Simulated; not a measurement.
# CsF6Nb, LDA with spin-orbit coupling: a self-consistent calculation at fixed positions

Program: an electronic-structure code (development build), plane waves with its own PAW datasets. The cell is strained, with displaced atoms. It was generated, and needn't be a real material.

## Input

Lengths are in Å, energies in eV and positions fractional. Keys for the starting density, mixing and convergence are left out.

```yaml
crystal:
  lattice:
    - [3.914753, 2.25803, 2.706998]
    - [-3.91364, 2.258559, 2.704947]
    - [0.001015, -4.519754, 2.708614]
  atoms:
    - { symbol: Cs, position: [0.998928, 0.001674, 0.001629] }
    - { symbol: F, position: [0.217668, 0.579148, 0.310736] }
    - { symbol: F, position: [0.305014, 0.208467, 0.58457] }
    - { symbol: F, position: [0.584915, 0.309094, 0.210291] }
    - { symbol: F, position: [0.791312, 0.422197, 0.692663] }
    - { symbol: F, position: [0.692125, 0.799856, 0.413464] }
    - { symbol: F, position: [0.417697, 0.690742, 0.792206] }
    - { symbol: Nb, position: [0.494788, 0.497632, 0.502289], spin: 1, spin_axis: [0.00019, -0.85776, 0.51404] }
kpoints:
  mp_grid: { grid: [4, 4, 4], shift: [0.5, 0.5, 0.5] }
magnetization:
  noncollinear: true
  spin_orbit: true
scf:
  occupations: { method: fermi_dirac }
hamiltonian:
  pseudopotentials: { kind: paw_fr }
  xc: lda
basis:
  ecutwfc: 420
```

## Result

- Free energy: -14723.4287 eV per cell, -1840.4286 eV per atom (its zero depends on the PAW datasets)
- Energy extrapolated to zero smearing: -14723.4287 eV per cell
- Valence electrons: 64
- k-points at the start of the run: 64
- Spin: spinor wavefunctions, with every site's spin moment under 0.01 μB

Electrons near each atom are the smooth valence density's integral over a sphere (radii in Å: Cs 1.40, F 0.96, Nb 1.40). The spheres may overlap, only waves up to 11 Å⁻¹ are summed, and the values aren't ionic charges.

| Atom | Electrons |
|---|---|
| Cs 1 | 6.67 |
| F 2 | 6.77 |
| F 3 | 6.74 |
| F 4 | 6.73 |
| F 5 | 6.73 |
| F 6 | 6.70 |
| F 7 | 6.74 |
| Nb 8 | 12.95 |

Long-wave Fourier components of the smooth valence density, as its integral over the cell times exp(-iG·r), in electrons:

| h k l | d, Å | Re | Im |
|---|---|---|---|
| 0 0 1 | 5.206 | -16.4 | 0.03 |
| 1 0 0 | 5.204 | -16.6 | -0.24 |
| 0 1 0 | 5.202 | -16.3 | -0.24 |
| 1 -1 0 | 3.914 | 12.6 | 0.77 |
| 0 1 -1 | 3.914 | 12.2 | 0.60 |
| 1 0 -1 | 3.913 | 12.0 | 0.23 |
| 1 0 1 | 3.485 | 12.1 | 0.66 |
| 0 1 1 | 3.483 | 11.6 | -0.22 |
| 1 1 0 | 3.482 | 11.9 | 0.36 |
| 1 -1 1 | 3.129 | -8.48 | -0.39 |
| 1 -1 -1 | 3.128 | -9.55 | -0.39 |
| 1 1 -1 | 3.127 | -9.21 | -0.42 |
| 1 1 1 | 2.707 | 21.5 | -0.81 |
| 0 0 2 | 2.603 | -3.59 | 0.15 |

This state isn't known to be the ground state.
